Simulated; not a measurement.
# Fe2As4, r2SCAN: a self-consistent calculation at fixed positions

Program: an electronic-structure code (development build), plane waves with its own PAW datasets. The cell is strained, with displaced atoms. It was generated, and needn't be a real material.

## Input

Lengths are in Å, energies in eV and positions fractional. Keys for the starting density, mixing and convergence are left out.

```yaml
crystal:
  lattice:
    - [5.306792, 0.002057, 0.013629]
    - [0.002323, 5.925988, 0.098934]
    - [0.00741, 0.047638, 2.878779]
  atoms:
    - { symbol: Fe, position: [0.993639, 0.973171, 0.932543] }
    - { symbol: Fe, position: [0.570502, 0.469655, 0.442925] }
    - { symbol: As, position: [0.169035, 0.396731, 0.982008] }
    - { symbol: As, position: [0.844626, 0.65121, 0.942963] }
    - { symbol: As, position: [0.69217, 0.150373, 0.406387] }
    - { symbol: As, position: [0.352971, 0.873114, 0.538527] }
kpoints:
  mp_grid: { grid: [4, 3, 6], shift: [0.0, 0.0, 0.5] }
magnetization:
  spin_polarized: false
scf:
  occupations: { method: fermi_dirac }
  lower_state_search: "off"
hamiltonian:
  pseudopotentials: { kind: paw }
  xc: r2scan
basis:
  ecutwfc: 500
```

## Result

- Free energy: -28428.5339 eV per cell, -4738.0890 eV per atom (its zero depends on the PAW datasets)
- Energy extrapolated to zero smearing: -28428.5182 eV per cell
- Valence electrons: 92
- k-points at the start of the run: 36
- Spin: not polarised

Electrons near each atom are the smooth valence density's integral over a sphere (radii in Å: Fe 1.40, As 1.40). The spheres may overlap, only waves up to 11 Å⁻¹ are summed, and the values aren't ionic charges.

| Atom | Electrons |
|---|---|
| Fe 1 | 16.39 |
| Fe 2 | 16.48 |
| As 3 | 14.17 |
| As 4 | 14.77 |
| As 5 | 14.68 |
| As 6 | 14.19 |

Long-wave Fourier components of the smooth valence density, as its integral over the cell times exp(-iG·r), in electrons:

| h k l | d, Å | Re | Im |
|---|---|---|---|
| 0 1 0 | 5.923 | -1.17 | 1.19 |
| 1 0 0 | 5.307 | 2.53 | 7.90 |
| 1 1 0 | 3.954 | 11.3 | 2.04 |
| 1 -1 0 | 3.951 | 6.41 | -7.30 |
| 0 2 0 | 2.962 | 17.4 | 8.75 |
| 0 0 1 | 2.878 | 0.95 | 2.13 |
| 2 0 0 | 2.653 | -0.43 | -3.93 |
| 0 1 1 | 2.623 | -12.7 | 8.68 |
| 1 2 0 | 2.587 | 29.7 | -5.38 |
| 1 -2 0 | 2.586 | -26.2 | 0.55 |
| 0 1 -1 | 2.555 | 5.38 | 0.98 |
| 1 0 1 | 2.535 | 41.1 | 5.65 |
| 1 0 -1 | 2.524 | 28.9 | -14.9 |
| 2 1 0 | 2.422 | -19.3 | 16.1 |

This state isn't known to be the ground state.
